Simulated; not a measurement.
# ZnRb2, PBE: a self-consistent calculation at fixed positions

Program: an electronic-structure code (development build), plane waves with its own PAW datasets. The cell is a known structure type with other elements put in, then strained and with its atoms displaced. It was generated, and needn't be a real material.

## Input

Lengths are in Å, energies in eV and positions fractional. Keys for the starting density, mixing and convergence are left out.

```yaml
crystal:
  lattice:
    - [4.192916, -0.017926, 0.012251]
    - [-2.111982, 3.538405, -0.015404]
    - [0.018851, -0.016488, 6.358366]
  atoms:
    - { symbol: Zn, position: [0.990499, 0.97249, 0.97457] }
    - { symbol: Rb, position: [0.320773, 0.642446, 0.258751] }
    - { symbol: Rb, position: [0.716685, 0.309092, 0.752572] }
kpoints:
  mp_grid: { grid: [5, 5, 3], shift: [0.0, 0.0, 0.5] }
magnetization:
  spin_polarized: false
scf:
  occupations: { method: fermi_dirac, width: 0.0376 }
  lower_state_search: "off"
hamiltonian:
  pseudopotentials: { kind: paw }
  xc: pbe
basis:
  ecutwfc: 420
```

## Result

- Free energy: -9850.7707 eV per cell, -3283.5902 eV per atom (its zero depends on the PAW datasets)
- Energy extrapolated to zero smearing: -9850.7705 eV per cell
- Valence electrons: 30
- k-points at the start of the run: 38
- Spin: not polarised

Electrons near each atom are the smooth valence density's integral over a sphere (radii in Å: Zn 1.40, Rb 1.40). The spheres may overlap, only waves up to 11 Å⁻¹ are summed, and the values aren't ionic charges.

| Atom | Electrons |
|---|---|
| Zn 1 | 11.28 |
| Rb 2 | 7.54 |
| Rb 3 | 7.61 |

Long-wave Fourier components of the smooth valence density, as its integral over the cell times exp(-iG·r), in electrons:

| h k l | d, Å | Re | Im |
|---|---|---|---|
| 0 0 1 | 6.358 | 10.6 | 1.77 |
| 1 -1 0 | 3.619 | 2.83 | 0.74 |
| 1 0 0 | 3.591 | 6.01 | 0.90 |
| 0 1 0 | 3.529 | 4.16 | 0.86 |
| 0 0 2 | 3.179 | -0.59 | 3.35 |
| 1 -1 1 | 3.155 | 15.1 | -1.61 |
| 1 -1 -1 | 3.135 | 2.07 | -0.84 |
| 1 0 1 | 3.130 | 0.31 | 3.11 |
| 1 0 -1 | 3.124 | 16.8 | -1.54 |
| 0 1 -1 | 3.093 | 1.35 | -1.25 |
| 0 1 1 | 3.079 | 15.5 | 3.67 |
| 1 -1 2 | 2.397 | 10.5 | 0.29 |
| 1 0 2 | 2.383 | 8.83 | 2.29 |
| 1 -1 -2 | 2.379 | 10.5 | -3.83 |

This state isn't known to be the ground state.
